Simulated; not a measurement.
# Y2Ru4Si4, r2SCAN: a self-consistent calculation at fixed positions

Program: an electronic-structure code (development build), plane waves with its own PAW datasets. The cell is a slab in vacuum. It was generated, and needn't be a real material.

## Input

Lengths are in Å, energies in eV and positions fractional. Keys for the starting density, mixing and convergence are left out.

```yaml
crystal:
  lattice:
    - [5.61484, 0.0, 0.0]
    - [1.630679, 3.914802, 0.0]
    - [0.0, 0.0, 18.735335]
  atoms:
    - { symbol: "Y", position: [0.227717, 0.887209, 0.142407] }
    - { symbol: "Y", position: [0.54443, 0.749251, 0.3446] }
    - { symbol: Ru, position: [0.787253, 0.637875, 0.19107] }
    - { symbol: Ru, position: [0.103976, 0.491121, 0.395301] }
    - { symbol: Ru, position: [0.617102, 0.184922, 0.096237] }
    - { symbol: Ru, position: [0.951844, 0.038637, 0.286366] }
    - { symbol: Si, position: [0.272573, 0.34414, 0.011978] }
    - { symbol: Si, position: [0.603549, 0.208447, 0.21417] }
    - { symbol: Si, position: [0.864031, 0.582825, 0.065666] }
    - { symbol: Si, position: [0.162343, 0.457238, 0.26848] }
kpoints:
  mp_grid: { grid: [4, 5, 1], shift: [0.0, 0.0, 0.0] }
magnetization:
  spin_polarized: false
scf:
  occupations: { method: gaussian, width: 0.0131 }
  lower_state_search: "off"
hamiltonian:
  pseudopotentials: { kind: paw }
  xc: r2scan
basis:
  ecutwfc: 500
```

## Result

- Free energy: -33838.6535 eV per cell, -3383.8653 eV per atom (its zero depends on the PAW datasets)
- Energy extrapolated to zero smearing: -33838.6529 eV per cell
- Valence electrons: 102
- k-points at the start of the run: 11
- Spin: not polarised

Electrons near each atom are the smooth valence density's integral over a sphere (radii in Å: Y 1.40, Ru 1.40, Si 1.40). The spheres may overlap, only waves up to 11 Å⁻¹ are summed, and the values aren't ionic charges.

| Atom | Electrons |
|---|---|
| Y 1 | 8.81 |
| Y 2 | 8.71 |
| Ru 3 | 15.54 |
| Ru 4 | 14.94 |
| Ru 5 | 15.42 |
| Ru 6 | 15.38 |
| Si 7 | 3.15 |
| Si 8 | 4.34 |
| Si 9 | 3.50 |
| Si 10 | 3.88 |

Long-wave Fourier components of the smooth valence density, as its integral over the cell times exp(-iG·r), in electrons:

| h k l | d, Å | Re | Im |
|---|---|---|---|
| 0 0 1 | 18.735 | 11.2 | -75.4 |
| 0 0 2 | 9.368 | -22.3 | -7.32 |
| 0 0 3 | 6.245 | 2.27 | -13.5 |
| 1 0 0 | 5.183 | 10.6 | 10.9 |
| 1 0 1 | 4.995 | -1.13 | 0.53 |
| 1 0 -1 | 4.995 | -24.2 | 21.7 |
| 0 0 4 | 4.684 | -18.9 | -4.05 |
| 1 0 2 | 4.535 | 4.66 | 3.44 |
| 1 0 -2 | 4.535 | -25.2 | -25.4 |
| 1 0 3 | 3.988 | -3.02 | 1.66 |
| 1 0 -3 | 3.988 | 12.9 | -17.2 |
| 1 1 0 | 3.935 | -5.22 | 6.07 |
| 0 1 0 | 3.915 | -2.09 | 2.75 |
| 1 1 1 | 3.851 | 5.96 | 4.74 |

This state isn't known to be the ground state.
